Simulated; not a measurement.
# K7Au8S8, PBE: a self-consistent calculation at fixed positions

Program: an electronic-structure code (development build), plane waves with its own PAW datasets. The cell is a crystal's, with a point defect. It was generated, and needn't be a real material.

## Input

Lengths are in Å, energies in eV and positions fractional. Keys for the starting density, mixing and convergence are left out.

```yaml
crystal:
  lattice:
    - [9.404516, 3.893085, -0.000205]
    - [6.267304, -7.780453, -0.005144]
    - [0.001436, -0.00312, -6.458662]
  atoms:
    - { symbol: K, position: [0.201978, 0.241727, 0.723731] }
    - { symbol: K, position: [0.203964, 0.701447, 0.769396] }
    - { symbol: K, position: [0.680346, 0.974934, 0.764029] }
    - { symbol: K, position: [0.314393, 0.039022, 0.281267] }
    - { symbol: K, position: [0.309971, 0.527596, 0.25405] }
    - { symbol: K, position: [0.799248, 0.269452, 0.258364] }
    - { symbol: K, position: [0.786456, 0.794935, 0.323691] }
    - { symbol: Au, position: [0.02758, 0.990073, 0.004734] }
    - { symbol: Au, position: [0.01154, 0.487386, 0.026285] }
    - { symbol: Au, position: [0.504722, 0.249208, 0.944814] }
    - { symbol: Au, position: [0.466908, 0.724044, 0.995343] }
    - { symbol: Au, position: [0.976496, 0.999433, 0.511626] }
    - { symbol: Au, position: [0.020714, 0.502323, 0.521044] }
    - { symbol: Au, position: [0.484192, 0.233149, 0.502789] }
    - { symbol: Au, position: [0.526042, 0.722049, 0.506143] }
    - { symbol: S, position: [0.374523, 0.417169, 0.747265] }
    - { symbol: S, position: [0.389267, 0.888757, 0.752922] }
    - { symbol: S, position: [0.89186, 0.163219, 0.782292] }
    - { symbol: S, position: [0.916442, 0.668658, 0.76537] }
    - { symbol: S, position: [0.093615, 0.343252, 0.266502] }
    - { symbol: S, position: [0.090346, 0.847636, 0.248027] }
    - { symbol: S, position: [0.615566, 0.105651, 0.241765] }
    - { symbol: S, position: [0.633155, 0.588445, 0.255676] }
kpoints:
  mp_grid: { grid: [2, 2, 3], shift: [0.0, 0.5, 0.5] }
magnetization:
  spin_polarized: false
scf:
  occupations: { method: fermi_dirac }
  lower_state_search: "off"
hamiltonian:
  pseudopotentials: { kind: paw }
  xc: pbe
total_charge: 1
basis:
  ecutwfc: 420
```

## Result

- Free energy: -123194.7367 eV per cell, -5356.2929 eV per atom (its zero depends on the PAW datasets)
- Energy extrapolated to zero smearing: -123194.5511 eV per cell
- Valence electrons: 262
- k-points at the start of the run: 6
- Spin: not polarised

Electrons near each atom are the smooth valence density's integral over a sphere (radii in Å: K 1.40, Au 1.40, S 1.32). The spheres may overlap, only waves up to 11 Å⁻¹ are summed, and the values aren't ionic charges.

| Atom | Electrons |
|---|---|
| K 1 | 7.89 |
| K 2 | 7.89 |
| K 3 | 7.85 |
| K 4 | 7.82 |
| K 5 | 7.83 |
| K 6 | 7.86 |
| K 7 | 7.86 |
| Au 8 | 18.09 |
| Au 9 | 18.00 |
| Au 10 | 17.94 |
| Au 11 | 17.87 |
| Au 12 | 17.86 |
| Au 13 | 17.97 |
| Au 14 | 17.91 |
| Au 15 | 17.96 |
| S 16 | 5.47 |
| S 17 | 5.41 |
| S 18 | 5.31 |
| S 19 | 5.32 |
| S 20 | 5.69 |
| S 21 | 5.63 |
| S 22 | 5.40 |
| S 23 | 5.43 |

Long-wave Fourier components of the smooth valence density, as its integral over the cell times exp(-iG·r), in electrons:

| h k l | d, Å | Re | Im |
|---|---|---|---|
| 1 0 0 | 9.766 | 1.83 | -13.3 |
| 0 1 0 | 9.586 | 2.55 | 0.01 |
| 1 1 0 | 8.072 | -1.48 | 14.1 |
| 0 0 1 | 6.459 | -5.07 | 0.55 |
| 1 -1 0 | 6.043 | 1.16 | 13.0 |
| 1 0 -1 | 5.388 | -8.32 | -3.96 |
| 1 0 1 | 5.386 | 10.5 | -12.5 |
| 0 1 1 | 5.359 | -1.09 | 5.34 |
| 0 1 -1 | 5.354 | -2.90 | -5.39 |
| 1 1 1 | 5.045 | 2.14 | -7.64 |
| 1 1 -1 | 5.041 | 27.1 | -1.89 |
| 2 1 0 | 4.952 | -4.40 | 0.59 |
| 2 0 0 | 4.883 | 90.4 | 0.23 |
| 1 2 0 | 4.881 | 99.8 | 11.2 |

This state isn't known to be the ground state.
